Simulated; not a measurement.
# Er2NSiMn3Ga2, r2SCAN: a self-consistent calculation at fixed positions

Program: an electronic-structure code (development build), plane waves with its own PAW datasets. The cell is a crystal's, with a point defect. It was generated, and needn't be a real material.

## Input

Lengths are in Å, energies in eV and positions fractional. Keys for the starting density, mixing and convergence are left out.

```yaml
crystal:
  lattice:
    - [3.24214, 5.630763, 0.015569]
    - [-3.545911, 5.806145, 0.033188]
    - [-0.010736, 0.017152, 4.067343]
  atoms:
    - { symbol: Er, position: [0.56679, 0.433746, 0.495682] }
    - { symbol: "N", position: [0.4241, 7.3e-05, 0.512282] }
    - { symbol: Er, position: [0.004594, 0.573886, 0.499855] }
    - { symbol: Si, position: [0.000638, 0.999567, 0.493067] }
    - { symbol: Mn, position: [0.241309, 0.753688, 0.991237] }
    - { symbol: Mn, position: [0.7724, 0.993542, 0.995844] }
    - { symbol: Mn, position: [0.997099, 0.246897, 0.991468] }
    - { symbol: Ga, position: [0.3352, 0.333405, 0.001344] }
    - { symbol: Ga, position: [0.665942, 0.669456, 0.99382] }
kpoints:
  mp_grid: { grid: [3, 3, 5], shift: [0.0, 0.5, 0.0] }
magnetization:
  spin_polarized: false
scf:
  occupations: { method: fermi_dirac }
  lower_state_search: standard
hamiltonian:
  pseudopotentials: { kind: paw }
  xc: r2scan
basis:
  ecutwfc: 500
```

## Result

- Free energy: -44501.9022 eV per cell, -4944.6558 eV per atom (its zero depends on the PAW datasets)
- Energy extrapolated to zero smearing: -44501.3840 eV per cell
- Valence electrons: 124
- k-points at the start of the run: 23
- Spin: not polarised

Electrons near each atom are the smooth valence density's integral over a sphere (radii in Å: Er 1.40, N 1.02, Si 1.40, Mn 1.40, Ga 1.40). The spheres may overlap, only waves up to 11 Å⁻¹ are summed, and the values aren't ionic charges.

| Atom | Electrons |
|---|---|
| Er 1 | 20.07 |
| N 2 | 4.23 |
| Er 3 | 20.08 |
| Si 4 | 3.35 |
| Mn 5 | 14.42 |
| Mn 6 | 14.36 |
| Mn 7 | 14.37 |
| Ga 8 | 12.21 |
| Ga 9 | 12.20 |

Long-wave Fourier components of the smooth valence density, as its integral over the cell times exp(-iG·r), in electrons:

| h k l | d, Å | Re | Im |
|---|---|---|---|
| 0 1 0 | 5.970 | -25.0 | 1.50 |
| 1 1 0 | 5.713 | 4.80 | 7.47 |
| 1 0 0 | 5.702 | 4.79 | 5.36 |
| 0 0 1 | 4.067 | 17.2 | 1.69 |
| 1 2 0 | 3.397 | 1.51 | 0.51 |
| 1 -1 0 | 3.390 | 4.63 | 1.48 |
| 0 1 1 | 3.375 | 24.4 | 0.63 |
| 0 1 -1 | 3.348 | 25.5 | -0.92 |
| 1 1 1 | 3.326 | 3.76 | -5.35 |
| 1 0 1 | 3.311 | 4.16 | -3.41 |
| 1 0 -1 | 3.311 | 3.75 | -4.59 |
| 1 1 -1 | 3.300 | 2.16 | -4.92 |
| 2 1 0 | 3.249 | -13.8 | -2.53 |
| 0 2 0 | 2.985 | 3.08 | 0.20 |

This state isn't known to be the ground state.
